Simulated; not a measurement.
# Fe10Ho2, r2SCAN: a self-consistent calculation at fixed positions

Program: an electronic-structure code (development build), plane waves with its own PAW datasets. The cell is a known structure type with other elements put in, at an estimated volume. It was generated, and needn't be a real material.

## Input

Lengths are in Å, energies in eV and positions fractional. Keys for the starting density, mixing and convergence are left out.

```yaml
crystal:
  lattice:
    - [2.44755747, 4.23928894, 0.0]
    - [-2.44755747, 4.23928894, 0.0]
    - [0.0, 0.0, 8.19182518]
  atoms:
    - { symbol: Fe, position: [0.3333, 0.3334, 0.0], spin: 4.0 }
    - { symbol: Fe, position: [0.3333, 0.3334, 0.5], spin: -4.0 }
    - { symbol: Fe, position: [0.6666, 0.6667, 0.0], spin: 4.0 }
    - { symbol: Fe, position: [0.6666, 0.6667, 0.5], spin: -4.0 }
    - { symbol: Fe, position: [0.5, 0.5, 0.25], spin: 4.0 }
    - { symbol: Fe, position: [0.5, 0.5, 0.75], spin: -4.0 }
    - { symbol: Fe, position: [0.5, 0.0, 0.25], spin: 4.0 }
    - { symbol: Fe, position: [0.5, 0.0, 0.75], spin: -4.0 }
    - { symbol: Fe, position: [0.0, 0.5, 0.25], spin: 4.0 }
    - { symbol: Fe, position: [0.0, 0.5, 0.75], spin: -4.0 }
    - { symbol: Ho, position: [0.0, 0.0, 0.0], spin: 4.0 }
    - { symbol: Ho, position: [0.0, 0.0, 0.5], spin: -4.0 }
kpoints:
  mp_grid: { grid: [4, 4, 3], shift: [0.0, 0.0, 0.0] }
magnetization:
  spin_polarized: true
scf:
  occupations: { method: gaussian, width: 0.0184 }
hamiltonian:
  pseudopotentials: { kind: paw }
  xc: r2scan
basis:
  ecutwfc: 500
```

## Result

- Free energy: -67522.5982 eV per cell, -5626.8832 eV per atom (its zero depends on the PAW datasets)
- Energy extrapolated to zero smearing: -67522.5975 eV per cell
- Valence electrons: 202
- k-points at the start of the run: 26 (the crystal's symmetry wasn't imposed)
- Spin: collinear

Electrons near each atom are the smooth valence density's integral over a sphere (radii in Å: Fe 1.40, Ho 1.40). The spheres may overlap, only waves up to 11 Å⁻¹ are summed, and the values aren't ionic charges. The spin moments are the program's own, from other spheres that don't overlap.

| Atom | Electrons | Spin moment, μB |
|---|---|---|
| Fe 1 | 15.92 | -2.64 |
| Fe 2 | 15.92 | -2.64 |
| Fe 3 | 15.92 | -2.64 |
| Fe 4 | 15.92 | -2.64 |
| Fe 5 | 15.97 | -2.69 |
| Fe 6 | 15.97 | -2.69 |
| Fe 7 | 15.97 | -2.69 |
| Fe 8 | 15.97 | -2.69 |
| Fe 9 | 15.97 | -2.69 |
| Fe 10 | 15.97 | -2.69 |
| Ho 11 | 18.89 | 4.32 |
| Ho 12 | 18.89 | 4.32 |

Long-wave Fourier components of the smooth valence density, as its integral over the cell times exp(-iG·r), in electrons:

| h k l | d, Å | Re | Im |
|---|---|---|---|
| 0 1 0 | 4.239 | -20.9 | 0.01 |
| 1 0 0 | 4.239 | -20.9 | -0.01 |
| 1 1 0 | 4.239 | -20.9 | 0.00 |
| 0 0 2 | 4.096 | 5.78 | 0.00 |
| 0 1 2 | 2.946 | 26.5 | 0.01 |
| 0 1 -2 | 2.946 | 26.5 | 0.01 |
| 1 0 2 | 2.946 | 26.5 | -0.01 |
| 1 0 -2 | 2.946 | 26.5 | -0.01 |
| 1 1 2 | 2.946 | 26.5 | 0.00 |
| 1 1 -2 | 2.946 | 26.5 | 0.00 |
| 1 -1 0 | 2.448 | 42.8 | 0.03 |
| 1 2 0 | 2.448 | 42.8 | -0.01 |
| 2 1 0 | 2.448 | 42.8 | 0.01 |
| 0 2 0 | 2.120 | 55.0 | 0.01 |

This state isn't known to be the ground state. An open f shell has many self-consistent states, and a run often ends in a higher one.
